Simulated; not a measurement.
# Br12Si4Cl, r2SCAN: a self-consistent calculation at fixed positions

Program: an electronic-structure code (development build), plane waves with its own PAW datasets. The cell is a crystal's, with a point defect. It was generated, and needn't be a real material.

## Input

Lengths are in Å, energies in eV and positions fractional. Keys for the starting density, mixing and convergence are left out.

```yaml
crystal:
  lattice:
    - [10.021198, 5.773829, 0.079762]
    - [3.50985, -6.0686, 0.159671]
    - [2.299648, 0.071353, -7.722732]
  atoms:
    - { symbol: Br, position: [0.369163, 0.374811, 0.738198] }
    - { symbol: Br, position: [0.870164, 0.873728, 0.739202] }
    - { symbol: Br, position: [0.131441, 0.128325, 0.25359] }
    - { symbol: Br, position: [0.634527, 0.626682, 0.25771] }
    - { symbol: Br, position: [0.213297, 0.904079, 0.767672] }
    - { symbol: Br, position: [0.713457, 0.395313, 0.77593] }
    - { symbol: Br, position: [0.448029, 0.134568, 0.234018] }
    - { symbol: Br, position: [0.94738, 0.628645, 0.227929] }
    - { symbol: Br, position: [0.291273, 0.601187, 0.225603] }
    - { symbol: Br, position: [0.79153, 0.100242, 0.23403] }
    - { symbol: Br, position: [0.055497, 0.371312, 0.770301] }
    - { symbol: Br, position: [0.555056, 0.863587, 0.764195] }
    - { symbol: Si, position: [0.228672, 0.229321, 0.667116] }
    - { symbol: Si, position: [0.728633, 0.726799, 0.666041] }
    - { symbol: Si, position: [0.274124, 0.268427, 0.345143] }
    - { symbol: Si, position: [0.772561, 0.770995, 0.33984] }
    - { symbol: Cl, position: [0.414189, 0.816759, 0.516109] }
kpoints:
  mp_grid: { grid: [2, 3, 3], shift: [0.5, 0.5, 0.0] }
magnetization:
  spin_polarized: false
scf:
  occupations: { method: gaussian, width: 0.0187 }
  lower_state_search: "off"
hamiltonian:
  pseudopotentials: { kind: paw }
  xc: r2scan
basis:
  ecutwfc: 500
```

## Result

- Free energy: -37164.6913 eV per cell, -2186.1583 eV per atom (its zero depends on the PAW datasets)
- Energy extrapolated to zero smearing: -37164.6864 eV per cell
- Valence electrons: 107
- k-points at the start of the run: 9
- Spin: not polarised

Electrons near each atom are the smooth valence density's integral over a sphere (radii in Å: Br 1.40, Si 1.40, Cl 1.28). The spheres may overlap, only waves up to 11 Å⁻¹ are summed, and the values aren't ionic charges.

| Atom | Electrons |
|---|---|
| Br 1 | 6.17 |
| Br 2 | 6.16 |
| Br 3 | 6.12 |
| Br 4 | 6.15 |
| Br 5 | 6.03 |
| Br 6 | 6.04 |
| Br 7 | 6.11 |
| Br 8 | 6.10 |
| Br 9 | 6.02 |
| Br 10 | 6.05 |
| Br 11 | 6.11 |
| Br 12 | 6.12 |
| Si 13 | 3.60 |
| Si 14 | 3.53 |
| Si 15 | 3.42 |
| Si 16 | 3.50 |
| Cl 17 | 6.08 |

Long-wave Fourier components of the smooth valence density, as its integral over the cell times exp(-iG·r), in electrons:

| h k l | d, Å | Re | Im |
|---|---|---|---|
| 1 0 0 | 11.209 | -5.65 | -3.34 |
| 0 0 1 | 7.759 | -8.35 | 0.70 |
| 1 0 1 | 7.274 | 6.29 | 2.55 |
| 0 1 0 | 6.965 | 2.22 | 5.42 |
| 1 -1 0 | 5.989 | 11.1 | 3.48 |
| 1 1 0 | 5.845 | -13.2 | -5.91 |
| 1 0 -1 | 5.751 | 4.95 | 3.56 |
| 2 0 0 | 5.604 | -11.2 | 5.54 |
| 0 1 1 | 5.512 | -3.56 | -5.04 |
| 1 1 1 | 5.278 | 9.32 | 4.97 |
| 2 0 1 | 5.191 | 5.49 | -5.37 |
| 0 1 -1 | 4.907 | -2.24 | -5.25 |
| 1 -1 1 | 4.815 | -3.96 | -3.50 |
| 1 -1 -1 | 4.670 | -1.95 | -2.84 |

This state isn't known to be the ground state.
